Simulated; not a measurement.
# O10Sr2CsTa3, r2SCAN: a self-consistent calculation at fixed positions

Program: an electronic-structure code (development build), plane waves with its own PAW datasets. The cell is strained, with displaced atoms. It was generated, and needn't be a real material.

## Input

Lengths are in Å, energies in eV and positions fractional. Keys for the starting density, mixing and convergence are left out.

```yaml
crystal:
  lattice:
    - [3.997845, -0.002978, -0.004247]
    - [-0.002978, 3.969529, 0.000779]
    - [-0.016921, 0.003105, 15.800895]
  atoms:
    - { symbol: O, position: [0.987974, 0.519929, 0.248791] }
    - { symbol: O, position: [0.488448, 0.022522, 0.266226] }
    - { symbol: O, position: [0.98915, 0.522143, 0.755832] }
    - { symbol: O, position: [0.491333, 0.991606, 0.745863] }
    - { symbol: Sr, position: [0.491529, 0.492358, 0.151929] }
    - { symbol: Sr, position: [0.509226, 0.485016, 0.855839] }
    - { symbol: O, position: [0.951069, 0.979485, 0.389121] }
    - { symbol: O, position: [0.973817, 0.996342, 0.602933] }
    - { symbol: Cs, position: [0.526608, 0.477314, 0.503585] }
    - { symbol: Ta, position: [0.026662, 0.967036, 0.278088] }
    - { symbol: Ta, position: [0.982571, 0.99618, 0.716305] }
    - { symbol: O, position: [0.996571, 0.995095, 0.121965] }
    - { symbol: O, position: [0.017135, 0.985259, 0.871666] }
    - { symbol: O, position: [0.998988, 0.491227, 0.995695] }
    - { symbol: O, position: [0.476495, 0.01109, 0.998427] }
    - { symbol: Ta, position: [0.027087, 0.982037, 0.005975] }
kpoints:
  mp_grid: { grid: [5, 5, 2], shift: [0.5, 0.0, 0.0] }
magnetization:
  spin_polarized: false
scf:
  occupations: { method: fermi_dirac, width: 0.0281 }
  lower_state_search: "off"
hamiltonian:
  pseudopotentials: { kind: paw }
  xc: r2scan
basis:
  ecutwfc: 500
```

## Result

- Free energy: -48338.1375 eV per cell, -3021.1336 eV per atom (its zero depends on the PAW datasets)
- Energy extrapolated to zero smearing: -48338.1375 eV per cell
- Valence electrons: 128
- k-points at the start of the run: 26
- Spin: not polarised

Electrons near each atom are the smooth valence density's integral over a sphere (radii in Å: O 0.95, Sr 1.40, Cs 1.40, Ta 1.40). The spheres may overlap, only waves up to 11 Å⁻¹ are summed, and the values aren't ionic charges.

| Atom | Electrons |
|---|---|
| O 1 | 5.86 |
| O 2 | 5.83 |
| O 3 | 5.77 |
| O 4 | 5.77 |
| Sr 5 | 8.03 |
| Sr 6 | 8.03 |
| O 7 | 5.74 |
| O 8 | 5.75 |
| Cs 9 | 6.68 |
| Ta 10 | 12.20 |
| Ta 11 | 11.69 |
| O 12 | 5.82 |
| O 13 | 5.69 |
| O 14 | 5.81 |
| O 15 | 5.86 |
| Ta 16 | 12.19 |

Long-wave Fourier components of the smooth valence density, as the integral over the cell of the density times exp(-iG·r), in electrons:

| h k l | d, Å | Re | Im |
|---|---|---|---|
| 0 0 1 | 15.801 | 21.1 | -0.38 |
| 0 0 2 | 7.900 | -16.1 | 0.26 |
| 0 0 3 | 5.267 | 10.1 | 1.23 |
| 1 0 0 | 3.998 | 28.6 | 0.22 |
| 0 1 0 | 3.970 | 28.8 | 3.07 |
| 0 0 4 | 3.950 | 25.1 | -3.00 |
| 1 0 -1 | 3.878 | 4.54 | -4.79 |
| 1 0 1 | 3.874 | 0.73 | -5.09 |
| 0 1 1 | 3.850 | 1.37 | -0.18 |
| 0 1 -1 | 3.849 | -0.19 | 0.18 |
| 1 0 -2 | 3.570 | -5.11 | 0.94 |
| 1 0 2 | 3.564 | -4.90 | -1.86 |
| 0 1 2 | 3.547 | -5.65 | -3.26 |
| 0 1 -2 | 3.546 | -3.94 | -1.84 |

This state isn't known to be the ground state.
